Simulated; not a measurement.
# Os2Si2La, r2SCAN: a self-consistent calculation at fixed positions

Program: an electronic-structure code (development build), plane waves with its own PAW datasets. The cell matches entry 1538243 of the Crystallography Open Database, at 1.030 times its volume per atom.

## Input

Lengths are in Å, energies in eV and positions fractional. Keys for the starting density, mixing and convergence are left out.

```yaml
crystal:
  lattice:
    - [0.0, 4.240473, 0.0]
    - [4.240473, 0.0, 0.0]
    - [2.120236, 2.120236, -5.07953]
  atoms:
    - { symbol: Os, position: [0.75, 0.25, 0.5] }
    - { symbol: Os, position: [0.25, 0.75, 0.5] }
    - { symbol: Si, position: [0.375, 0.375, 0.25] }
    - { symbol: Si, position: [0.625, 0.625, 0.75] }
    - { symbol: La, position: [0.0, 0.0, 0.0] }
kpoints:
  mp_grid: { grid: [5, 5, 4], shift: [0.5, 0.5, 0.0] }
magnetization:
  spin_polarized: false
scf:
  occupations: { method: fermi_dirac }
  lower_state_search: "off"
hamiltonian:
  pseudopotentials: { kind: paw }
  xc: r2scan
basis:
  ecutwfc: 500
```

## Result

- Free energy: -30341.6329 eV per cell, -6068.3266 eV per atom (its zero depends on the PAW datasets)
- Energy extrapolated to zero smearing: -30341.5877 eV per cell
- Valence electrons: 51
- k-points at the start of the run: 33
- Spin: not polarised

Electrons near each atom are the smooth valence density's integral over a sphere (radii in Å: Os 1.40, Si 1.40, La 1.40). The spheres may overlap, only waves up to 11 Å⁻¹ are summed, and the values aren't ionic charges.

| Atom | Electrons |
|---|---|
| Os 1 | 14.98 |
| Os 2 | 14.98 |
| Si 3 | 3.85 |
| Si 4 | 3.85 |
| La 5 | 8.22 |

Long-wave Fourier components of the smooth valence density, as its integral over the cell times exp(-iG·r), in electrons:

| h k l | d, Å | Re | Im |
|---|---|---|---|
| 0 0 1 | 5.080 | -18.7 | 0.00 |
| 0 1 0 | 3.913 | 3.13 | 0.00 |
| 0 1 1 | 3.913 | 3.13 | 0.00 |
| 1 0 0 | 3.913 | 3.13 | 0.00 |
| 1 0 1 | 3.913 | 3.13 | 0.00 |
| 1 1 1 | 2.998 | -12.1 | 0.00 |
| 1 -1 0 | 2.998 | -12.1 | 0.00 |
| 1 0 2 | 2.646 | 4.12 | 0.00 |
| 0 1 2 | 2.646 | 4.12 | 0.00 |
| 0 1 -1 | 2.646 | 4.11 | 0.00 |
| 1 0 -1 | 2.646 | 4.11 | 0.00 |
| 1 1 0 | 2.582 | 18.2 | 0.00 |
| 1 -1 1 | 2.582 | 18.2 | 0.00 |
| 1 1 2 | 2.582 | 18.2 | 0.00 |

This state isn't known to be the ground state.
